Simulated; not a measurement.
# Br2ORb4F, r2SCAN: a self-consistent calculation at fixed positions

Program: an electronic-structure code (development build), plane waves with its own PAW datasets. The cell is a crystal's, with a point defect. It was generated, and needn't be a real material.

## Input

Lengths are in Å, energies in eV and positions fractional. Keys for the starting density, mixing and convergence are left out.

```yaml
crystal:
  lattice:
    - [0.062777, 5.316077, 0.073566]
    - [5.386206, 0.062777, 0.091546]
    - [2.579454, 2.572876, -8.519505]
  atoms:
    - { symbol: Br, position: [0.35875, 0.342931, 0.289465] }
    - { symbol: Br, position: [0.645595, 0.652227, 0.715807] }
    - { symbol: O, position: [0.985155, 0.007827, 0.998104] }
    - { symbol: Rb, position: [0.144206, 0.137059, 0.700646] }
    - { symbol: Rb, position: [0.838743, 0.867314, 0.300811] }
    - { symbol: Rb, position: [0.49872, 0.987384, 0.00094] }
    - { symbol: Rb, position: [0.001049, 0.511961, 0.005576] }
    - { symbol: F, position: [0.29907, 0.913473, 0.406685] }
kpoints:
  mp_grid: { grid: [4, 4, 2], shift: [0.5, 0.5, 0.0] }
magnetization:
  spin_polarized: false
scf:
  occupations: { method: fermi_dirac }
  lower_state_search: "off"
hamiltonian:
  pseudopotentials: { kind: paw }
  xc: r2scan
basis:
  ecutwfc: 500
```

## Result

- Free energy: -20082.8854 eV per cell, -2510.3607 eV per atom (its zero depends on the PAW datasets)
- Energy extrapolated to zero smearing: -20082.7781 eV per cell
- Valence electrons: 63
- k-points at the start of the run: 16
- Spin: not polarised

Electrons near each atom are the smooth valence density's integral over a sphere (radii in Å: Br 1.40, O 0.95, Rb 1.40, F 0.96). The spheres may overlap, only waves up to 11 Å⁻¹ are summed, and the values aren't ionic charges.

| Atom | Electrons |
|---|---|
| Br 1 | 6.04 |
| Br 2 | 6.09 |
| O 3 | 5.57 |
| Rb 4 | 7.48 |
| Rb 5 | 7.49 |
| Rb 6 | 7.51 |
| Rb 7 | 7.50 |
| F 8 | 6.64 |

Long-wave Fourier components of the smooth valence density, as its integral over the cell times exp(-iG·r), in electrons:

| h k l | d, Å | Re | Im |
|---|---|---|---|
| 0 0 1 | 8.596 | 8.25 | -4.00 |
| 0 1 0 | 5.186 | 14.2 | 4.14 |
| 1 0 0 | 5.115 | 4.69 | -5.35 |
| 0 1 1 | 5.089 | 2.52 | -5.25 |
| 1 0 1 | 5.039 | 5.21 | 7.23 |
| 0 0 2 | 4.298 | 1.97 | 5.86 |
| 0 1 -1 | 3.990 | -3.00 | 0.87 |
| 1 0 -1 | 3.950 | 7.44 | 3.88 |
| 0 1 2 | 3.860 | 1.16 | 7.19 |
| 1 0 2 | 3.845 | 7.25 | -4.66 |
| 1 1 1 | 3.825 | 9.16 | 4.86 |
| 1 -1 0 | 3.739 | 8.65 | -2.73 |
| 1 1 0 | 3.552 | -8.03 | -5.76 |
| 1 1 2 | 3.440 | -3.73 | -0.24 |

This state isn't known to be the ground state.
